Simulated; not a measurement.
# Cs5S, r2SCAN: a self-consistent calculation at fixed positions

Program: an electronic-structure code (development build), plane waves with its own PAW datasets. The cell is a known structure type with other elements put in, at an estimated volume. It was generated, and needn't be a real material.

## Input

Lengths are in Å, energies in eV and positions fractional. Keys for the starting density, mixing and convergence are left out.

```yaml
crystal:
  lattice:
    - [7.324389, 0.0, 0.0]
    - [-3.662195, 6.343115, 0.0]
    - [0.0, 0.0, 5.98705]
  atoms:
    - { symbol: Cs, position: [0.5, 0.0, 0.5] }
    - { symbol: Cs, position: [0.5, 0.5, 0.5] }
    - { symbol: Cs, position: [0.0, 0.5, 0.5] }
    - { symbol: S, position: [0.0, 0.0, 0.0] }
    - { symbol: Cs, position: [0.3333, 0.6667, 0.0] }
    - { symbol: Cs, position: [0.6666, 0.3333, 0.0] }
kpoints:
  mp_grid: { grid: [3, 3, 3], shift: [0.0, 0.0, 0.5] }
magnetization:
  spin_polarized: false
scf:
  occupations: { method: fermi_dirac }
  lower_state_search: "off"
hamiltonian:
  pseudopotentials: { kind: paw }
  xc: r2scan
total_charge: -1
basis:
  ecutwfc: 500
```

## Result

- Free energy: -29325.0963 eV per cell, -4887.5161 eV per atom (its zero depends on the PAW datasets)
- Energy extrapolated to zero smearing: -29324.9346 eV per cell
- Valence electrons: 52
- k-points at the start of the run: 8
- Spin: not polarised

Electrons near each atom are the smooth valence density's integral over a sphere (radii in Å: Cs 1.40, S 1.32). The spheres may overlap, only waves up to 11 Å⁻¹ are summed, and the values aren't ionic charges.

| Atom | Electrons |
|---|---|
| Cs 1 | 6.79 |
| Cs 2 | 6.79 |
| Cs 3 | 6.79 |
| S 4 | 5.05 |
| Cs 5 | 6.76 |
| Cs 6 | 6.76 |

Long-wave Fourier components of the smooth valence density, as its integral over the cell times exp(-iG·r), in electrons:

| h k l | d, Å | Re | Im |
|---|---|---|---|
| 0 1 0 | 6.343 | -8.15 | 0.00 |
| 1 0 0 | 6.343 | -8.15 | 0.00 |
| 1 -1 0 | 6.343 | -8.15 | 0.00 |
| 0 0 1 | 5.987 | -1.40 | 0.00 |
| 0 1 1 | 4.354 | 4.45 | 0.00 |
| 0 1 -1 | 4.354 | 4.45 | 0.00 |
| 1 0 1 | 4.354 | 4.45 | 0.00 |
| 1 0 -1 | 4.354 | 4.45 | 0.00 |
| 1 -1 1 | 4.354 | 4.45 | 0.00 |
| 1 -1 -1 | 4.354 | 4.45 | 0.00 |
| 1 1 0 | 3.662 | 8.10 | 0.00 |
| 1 -2 0 | 3.662 | 8.10 | 0.00 |
| 2 -1 0 | 3.662 | 8.10 | 0.01 |
| 0 2 0 | 3.172 | 9.24 | 0.00 |

This state isn't known to be the ground state.
